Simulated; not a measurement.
# Au2Si2Lu, PBE with spin-orbit coupling: a self-consistent calculation at fixed positions

Program: an electronic-structure code (development build), plane waves with its own PAW datasets. The cell is a known structure type with other elements put in, then strained and with its atoms displaced. It was generated, and needn't be a real material.

## Input

Lengths are in Å, energies in eV and positions fractional. Keys for the starting density, mixing and convergence are left out.

```yaml
crystal:
  lattice:
    - [0.069377, 4.297591, 0.063856]
    - [4.184143, 0.069377, 0.004148]
    - [2.121832, 2.107618, -5.180818]
  atoms:
    - { symbol: Au, position: [0.760731, 0.247665, 0.492667] }
    - { symbol: Au, position: [0.269183, 0.737228, 0.495682] }
    - { symbol: Si, position: [0.388182, 0.370679, 0.225767] }
    - { symbol: Si, position: [0.607439, 0.605642, 0.787605] }
    - { symbol: Lu, position: [0.98129, 0.985789, 0.00938] }
kpoints:
  mp_grid: { grid: [5, 5, 4], shift: [0.0, 0.5, 0.0] }
magnetization:
  noncollinear: true
  spin_orbit: true
scf:
  occupations: { method: fermi_dirac }
hamiltonian:
  pseudopotentials: { kind: paw_fr }
  xc: pbe
basis:
  ecutwfc: 420
```

## Result

- Free energy: -42397.0634 eV per cell, -8479.4127 eV per atom (its zero depends on the PAW datasets)
- Energy extrapolated to zero smearing: -42397.0404 eV per cell
- Valence electrons: 71
- k-points at the start of the run: 51
- Spin: spinor wavefunctions, with every site's spin moment under 0.01 μB

Electrons near each atom are the smooth valence density's integral over a sphere (radii in Å: Au 1.40, Si 1.40, Lu 1.40). The spheres may overlap, only waves up to 11 Å⁻¹ are summed, and the values aren't ionic charges.

| Atom | Electrons |
|---|---|
| Au 1 | 18.00 |
| Au 2 | 18.00 |
| Si 3 | 3.64 |
| Si 4 | 3.53 |
| Lu 5 | 22.72 |

Long-wave Fourier components of the smooth valence density, as its integral over the cell times exp(-iG·r), in electrons:

| h k l | d, Å | Re | Im |
|---|---|---|---|
| 0 0 1 | 5.213 | -9.45 | -2.49 |
| 1 0 0 | 4.013 | 15.8 | 2.37 |
| 1 0 1 | 3.930 | 17.6 | 1.18 |
| 0 1 0 | 3.883 | 15.7 | 1.49 |
| 0 1 1 | 3.880 | 17.1 | 0.54 |
| 1 1 1 | 3.046 | -4.43 | 2.90 |
| 1 -1 0 | 2.949 | -3.89 | 3.62 |
| 1 0 -1 | 2.741 | 17.0 | 2.85 |
| 0 1 -1 | 2.675 | 17.3 | 2.45 |
| 0 1 2 | 2.671 | 16.1 | -0.50 |
| 1 0 2 | 2.664 | 15.5 | -0.03 |
| 1 1 0 | 2.655 | 36.4 | 2.31 |
| 0 0 2 | 2.607 | 34.6 | -0.24 |
| 1 1 2 | 2.606 | 36.2 | 1.93 |

This state isn't known to be the ground state.
